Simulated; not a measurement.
# H3LaRh, r2SCAN: a self-consistent calculation at fixed positions

Program: an electronic-structure code (development build), plane waves with its own PAW datasets. The cell is a known structure type with other elements put in, at an estimated volume. It was generated, and needn't be a real material.

## Input

Lengths are in Å, energies in eV and positions fractional. Keys for the starting density, mixing and convergence are left out.

```yaml
crystal:
  lattice:
    - [3.7010012, 0.0, 0.0]
    - [0.0, 3.7010012, 0.0]
    - [0.0, 0.0, 3.7010012]
  atoms:
    - { symbol: H, position: [0.5, 0.0, 0.0] }
    - { symbol: H, position: [0.0, 0.5, 0.0] }
    - { symbol: H, position: [0.0, 0.0, 0.5] }
    - { symbol: La, position: [0.5, 0.5, 0.5] }
    - { symbol: Rh, position: [0.0, 0.0, 0.0] }
kpoints:
  mp_grid: { grid: [5, 5, 5], shift: [0.0, 0.0, 0.0] }
magnetization:
  spin_polarized: false
scf:
  occupations: { method: fermi_dirac }
  lower_state_search: "off"
hamiltonian:
  pseudopotentials: { kind: paw }
  xc: r2scan
basis:
  ecutwfc: 500
```

## Result

- Free energy: -12730.8623 eV per cell, -2546.1725 eV per atom (its zero depends on the PAW datasets)
- Energy extrapolated to zero smearing: -12730.8284 eV per cell
- Valence electrons: 31
- k-points at the start of the run: 10
- Spin: not polarised

Electrons near each atom are the smooth valence density's integral over a sphere (radii in Å: H 0.66, La 1.40, Rh 1.40). The spheres may overlap, only waves up to 11 Å⁻¹ are summed, and the values aren't ionic charges.

| Atom | Electrons |
|---|---|
| H 1 | 0.70 |
| H 2 | 0.70 |
| H 3 | 0.70 |
| La 4 | 8.28 |
| Rh 5 | 16.65 |

Long-wave Fourier components of the smooth valence density, as its integral over the cell times exp(-iG·r), in electrons:

| h k l | d, Å | Re | Im |
|---|---|---|---|
| 0 0 1 | 3.701 | 7.86 | 0.00 |
| 0 1 0 | 3.701 | 7.86 | 0.00 |
| 1 0 0 | 3.701 | 7.86 | 0.00 |
| 0 1 1 | 2.617 | 11.9 | 0.00 |
| 0 1 -1 | 2.617 | 11.9 | 0.00 |
| 1 0 1 | 2.617 | 11.9 | 0.00 |
| 1 0 -1 | 2.617 | 11.9 | 0.00 |
| 1 1 0 | 2.617 | 11.9 | 0.00 |
| 1 -1 0 | 2.617 | 11.9 | 0.00 |
| 1 1 1 | 2.137 | 4.07 | 0.00 |
| 1 1 -1 | 2.137 | 4.07 | 0.00 |
| 1 -1 1 | 2.137 | 4.07 | 0.00 |
| 1 -1 -1 | 2.137 | 4.07 | 0.00 |
| 0 0 2 | 1.851 | 7.94 | 0.00 |

This state isn't known to be the ground state.
